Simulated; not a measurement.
# CeCuGa3, PBE: a self-consistent calculation at fixed positions

Program: an electronic-structure code (development build), plane waves with its own PAW datasets. The cell is strained, with displaced atoms. It was generated, and needn't be a real material.

## Input

Lengths are in Å, energies in eV and positions fractional. Keys for the starting density, mixing and convergence are left out.

```yaml
crystal:
  lattice:
    - [0.033057, 4.147026, 0.002717]
    - [4.321607, 0.033057, 0.005846]
    - [2.170151, 2.086704, -5.217616]
  atoms:
    - { symbol: Ce, position: [0.151981, 0.141975, 0.718497] }
    - { symbol: Cu, position: [0.517827, 0.516118, 0.968688] }
    - { symbol: Ga, position: [0.88396, 0.42086, 0.220877] }
    - { symbol: Ga, position: [0.370607, 0.875934, 0.227695] }
    - { symbol: Ga, position: [0.755348, 0.7541, 0.506153] }
kpoints:
  mp_grid: { grid: [5, 5, 4], shift: [0.5, 0.0, 0.0] }
magnetization:
  spin_polarized: false
scf:
  occupations: { method: fermi_dirac }
  lower_state_search: "off"
hamiltonian:
  pseudopotentials: { kind: paw }
  xc: pbe
basis:
  ecutwfc: 420
```

## Result

- Free energy: -24552.1576 eV per cell, -4910.4315 eV per atom (its zero depends on the PAW datasets)
- Energy extrapolated to zero smearing: -24552.0338 eV per cell
- Valence electrons: 70
- k-points at the start of the run: 51
- Spin: not polarised

Electrons near each atom are the smooth valence density's integral over a sphere (radii in Å: Ce 1.40, Cu 1.40, Ga 1.40). The spheres may overlap, only waves up to 11 Å⁻¹ are summed, and the values aren't ionic charges.

| Atom | Electrons |
|---|---|
| Ce 1 | 9.26 |
| Cu 2 | 18.76 |
| Ga 3 | 12.19 |
| Ga 4 | 12.20 |
| Ga 5 | 12.33 |

Long-wave Fourier components of the smooth valence density, as its integral over the cell times exp(-iG·r), in electrons:

| h k l | d, Å | Re | Im |
|---|---|---|---|
| 0 0 1 | 5.222 | 7.60 | -10.2 |
| 0 1 0 | 3.997 | -13.4 | 9.17 |
| 0 1 1 | 3.989 | -10.8 | -4.99 |
| 1 0 0 | 3.856 | -11.3 | 6.17 |
| 1 0 1 | 3.852 | -12.6 | -7.26 |
| 1 1 1 | 3.015 | 10.1 | -1.50 |
| 1 -1 0 | 2.969 | 10.0 | -2.91 |
| 0 1 -1 | 2.715 | -18.9 | -7.51 |
| 0 1 2 | 2.707 | -14.3 | 5.34 |
| 1 0 -1 | 2.668 | -15.5 | -5.18 |
| 1 0 2 | 2.665 | -15.3 | 6.54 |
| 1 1 0 | 2.615 | 1.30 | -21.9 |
| 0 0 2 | 2.611 | 1.91 | -2.07 |
| 1 1 2 | 2.608 | 1.95 | 23.3 |

This state isn't known to be the ground state.
